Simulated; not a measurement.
# Ba2P3F8, r2SCAN: a self-consistent calculation at fixed positions

Program: an electronic-structure code (development build), plane waves with its own PAW datasets. The cell is a crystal's, with a point defect. It was generated, and needn't be a real material.

## Input

Lengths are in Å, energies in eV and positions fractional. Keys for the starting density, mixing and convergence are left out.

```yaml
crystal:
  lattice:
    - [4.329826, -0.000672, 0.003602]
    - [2.166078, -7.545136, -0.087394]
    - [-0.005011, -0.07161, -5.894169]
  atoms:
    - { symbol: Ba, position: [0.854923, 0.30123, 0.553874] }
    - { symbol: Ba, position: [0.170045, 0.701174, 0.029626] }
    - { symbol: P, position: [0.397, 0.162649, 0.041906] }
    - { symbol: P, position: [0.562931, 0.845448, 0.468009] }
    - { symbol: F, position: [0.266802, 0.39932, 0.812384] }
    - { symbol: F, position: [0.676096, 0.618434, 0.267681] }
    - { symbol: F, position: [0.347048, 0.310823, 0.230365] }
    - { symbol: F, position: [0.700846, 0.668685, 0.727577] }
    - { symbol: F, position: [0.455667, 0.021437, 0.645592] }
    - { symbol: F, position: [0.519816, 0.931034, 0.154615] }
    - { symbol: F, position: [0.913579, 0.187499, 0.987616] }
    - { symbol: F, position: [0.018506, 0.833914, 0.502741] }
    - { symbol: P, position: [0.7219, 0.384895, 0.024571] }
kpoints:
  mp_grid: { grid: [4, 3, 3], shift: [0.5, 0.0, 0.5] }
magnetization:
  spin_polarized: false
scf:
  occupations: { method: fermi_dirac, width: 0.0922 }
  lower_state_search: "off"
hamiltonian:
  pseudopotentials: { kind: paw }
  xc: r2scan
total_charge: 1
basis:
  ecutwfc: 500
```

## Result

- Free energy: -20691.2187 eV per cell, -1591.6322 eV per atom (its zero depends on the PAW datasets)
- Energy extrapolated to zero smearing: -20691.1465 eV per cell
- Valence electrons: 90
- k-points at the start of the run: 18
- Spin: not polarised

Electrons near each atom are the smooth valence density's integral over a sphere (radii in Å: Ba 1.40, P 1.39, F 0.96). The spheres may overlap, only waves up to 11 Å⁻¹ are summed, and the values aren't ionic charges.

| Atom | Electrons |
|---|---|
| Ba 1 | 7.36 |
| Ba 2 | 7.33 |
| P 3 | 5.73 |
| P 4 | 5.08 |
| F 5 | 6.72 |
| F 6 | 6.74 |
| F 7 | 6.86 |
| F 8 | 6.69 |
| F 9 | 6.77 |
| F 10 | 6.78 |
| F 11 | 6.92 |
| F 12 | 6.67 |
| P 13 | 5.89 |

Long-wave Fourier components of the smooth valence density, as its integral over the cell times exp(-iG·r), in electrons:

| h k l | d, Å | Re | Im |
|---|---|---|---|
| 0 1 0 | 7.543 | -1.45 | -1.07 |
| 0 0 1 | 5.893 | 5.38 | -1.04 |
| 0 1 1 | 4.699 | -3.01 | -9.75 |
| 0 1 -1 | 4.591 | -7.36 | -7.68 |
| 1 1 0 | 4.162 | -11.3 | -4.52 |
| 1 0 0 | 4.161 | -8.63 | 3.71 |
| 0 2 0 | 3.772 | -12.1 | 5.45 |
| 1 0 -1 | 3.413 | -1.98 | -11.2 |
| 1 1 1 | 3.408 | 2.24 | 1.20 |
| 1 1 -1 | 3.392 | 3.26 | 2.88 |
| 1 0 1 | 3.386 | -1.11 | -0.01 |
| 1 2 0 | 3.282 | -2.10 | -2.92 |
| 1 -1 0 | 3.281 | 2.65 | -0.75 |
| 0 2 1 | 3.212 | 0.32 | -4.22 |

This state isn't known to be the ground state.
